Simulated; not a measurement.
# Pb2Br2F2, PBE with spin-orbit coupling: a self-consistent calculation at fixed positions

Program: an electronic-structure code (development build), plane waves with its own PAW datasets. The cell matches entry 1010469 of the Crystallography Open Database, at 1.010 times its volume per atom.

## Input

Lengths are in Å, energies in eV and positions fractional. Keys for the starting density, mixing and convergence are left out.

```yaml
crystal:
  lattice:
    - [4.193218, 0.0, 0.0]
    - [0.0, 4.193218, 0.0]
    - [0.0, 0.0, 7.614]
  atoms:
    - { symbol: Pb, position: [0.0, 0.5, 0.195] }
    - { symbol: Pb, position: [0.5, 0.0, 0.805] }
    - { symbol: Br, position: [0.0, 0.5, 0.65] }
    - { symbol: Br, position: [0.5, 0.0, 0.35] }
    - { symbol: F, position: [0.5, 0.5, 0.0] }
    - { symbol: F, position: [0.0, 0.0, 0.0] }
kpoints:
  mp_grid: { grid: [4, 4, 3], shift: [0.0, 0.0, 0.0] }
magnetization:
  noncollinear: true
  spin_orbit: true
scf:
  occupations: { method: fermi_dirac, width: 0.0118 }
hamiltonian:
  pseudopotentials: { kind: paw_fr }
  xc: pbe
basis:
  ecutwfc: 420
```

## Result

- Free energy: -31077.7544 eV per cell, -5179.6257 eV per atom (its zero depends on the PAW datasets)
- Energy extrapolated to zero smearing: -31077.7544 eV per cell
- Valence electrons: 56
- k-points at the start of the run: 12
- Spin: spinor wavefunctions, with every site's spin moment under 0.01 μB

Electrons near each atom are the smooth valence density's integral over a sphere (radii in Å: Pb 1.40, Br 1.40, F 0.96). The spheres may overlap, only waves up to 11 Å⁻¹ are summed, and the values aren't ionic charges.

| Atom | Electrons |
|---|---|
| Pb 1 | 11.75 |
| Pb 2 | 11.75 |
| Br 3 | 6.07 |
| Br 4 | 6.07 |
| F 5 | 6.66 |
| F 6 | 6.66 |

Long-wave Fourier components of the smooth valence density, as its integral over the cell times exp(-iG·r), in electrons:

| h k l | d, Å | Re | Im |
|---|---|---|---|
| 0 0 1 | 7.614 | 14.7 | 0.00 |
| 0 0 2 | 3.807 | -4.44 | 0.00 |
| 0 1 1 | 3.673 | 0.00 | 10.3 |
| 0 1 -1 | 3.673 | 0.00 | -10.3 |
| 1 0 1 | 3.673 | 0.00 | -10.3 |
| 1 0 -1 | 3.673 | 0.00 | 10.3 |
| 1 1 0 | 2.965 | -9.38 | 0.00 |
| 1 -1 0 | 2.965 | -9.38 | 0.00 |
| 0 1 2 | 2.819 | 0.00 | 13.6 |
| 0 1 -2 | 2.819 | 0.00 | -13.6 |
| 1 0 2 | 2.819 | 0.00 | -13.6 |
| 1 0 -2 | 2.819 | 0.00 | 13.6 |
| 1 1 1 | 2.763 | 8.73 | 0.00 |
| 1 1 -1 | 2.763 | 8.73 | 0.00 |

This state isn't known to be the ground state.
